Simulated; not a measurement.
# Pt3In, PBE with spin-orbit coupling: a self-consistent calculation at fixed positions

Program: an electronic-structure code (development build), plane waves with its own PAW datasets. The cell is strained, with displaced atoms. It was generated, and needn't be a real material.

## Input

Lengths are in Å, energies in eV and positions fractional. Keys for the starting density, mixing and convergence are left out.

```yaml
crystal:
  lattice:
    - [3.869156, 0.02602, -0.010735]
    - [0.02602, 3.907375, 0.001586]
    - [-0.010735, 0.001586, 3.875265]
  atoms:
    - { symbol: Pt, position: [0.531162, 0.532189, 0.992482] }
    - { symbol: Pt, position: [0.995534, 0.488754, 0.466456] }
    - { symbol: Pt, position: [0.518148, 0.018371, 0.482279] }
    - { symbol: In, position: [0.002395, 0.998845, 0.005855] }
kpoints:
  mp_grid: { grid: [5, 5, 5], shift: [0.0, 0.5, 0.0] }
magnetization:
  noncollinear: true
  spin_orbit: true
scf:
  occupations: { method: fermi_dirac }
hamiltonian:
  pseudopotentials: { kind: paw_fr }
  xc: pbe
basis:
  ecutwfc: 420
```

## Result

- Free energy: -43272.8269 eV per cell, -10818.2067 eV per atom (its zero depends on the PAW datasets)
- Energy extrapolated to zero smearing: -43272.7844 eV per cell
- Valence electrons: 67
- k-points at the start of the run: 63
- Spin: spinor wavefunctions, with every site's spin moment under 0.01 μB

Electrons near each atom are the smooth valence density's integral over a sphere (radii in Å: Pt 1.40, In 1.40). The spheres may overlap, only waves up to 11 Å⁻¹ are summed, and the values aren't ionic charges.

| Atom | Electrons |
|---|---|
| Pt 1 | 17.31 |
| Pt 2 | 17.32 |
| Pt 3 | 17.29 |
| In 4 | 11.98 |

Long-wave Fourier components of the smooth valence density, as its integral over the cell times exp(-iG·r), in electrons:

| h k l | d, Å | Re | Im |
|---|---|---|---|
| 0 1 0 | 3.907 | -3.83 | 0.27 |
| 0 0 1 | 3.875 | -3.66 | -3.94 |
| 1 0 0 | 3.869 | -3.68 | 4.29 |
| 1 1 0 | 2.768 | -3.49 | -2.66 |
| 0 1 1 | 2.753 | -3.27 | 4.15 |
| 0 1 -1 | 2.750 | -2.52 | 3.63 |
| 1 0 -1 | 2.746 | -2.77 | 2.15 |
| 1 -1 0 | 2.731 | -2.95 | 0.33 |
| 1 0 1 | 2.730 | -2.58 | -1.26 |
| 1 1 -1 | 2.256 | 27.4 | -6.61 |
| 1 1 1 | 2.249 | 27.7 | -1.45 |
| 1 -1 -1 | 2.237 | 28.1 | -2.99 |
| 1 -1 1 | 2.228 | 28.0 | 2.20 |
| 0 2 0 | 1.954 | 22.1 | -2.87 |

This state isn't known to be the ground state.
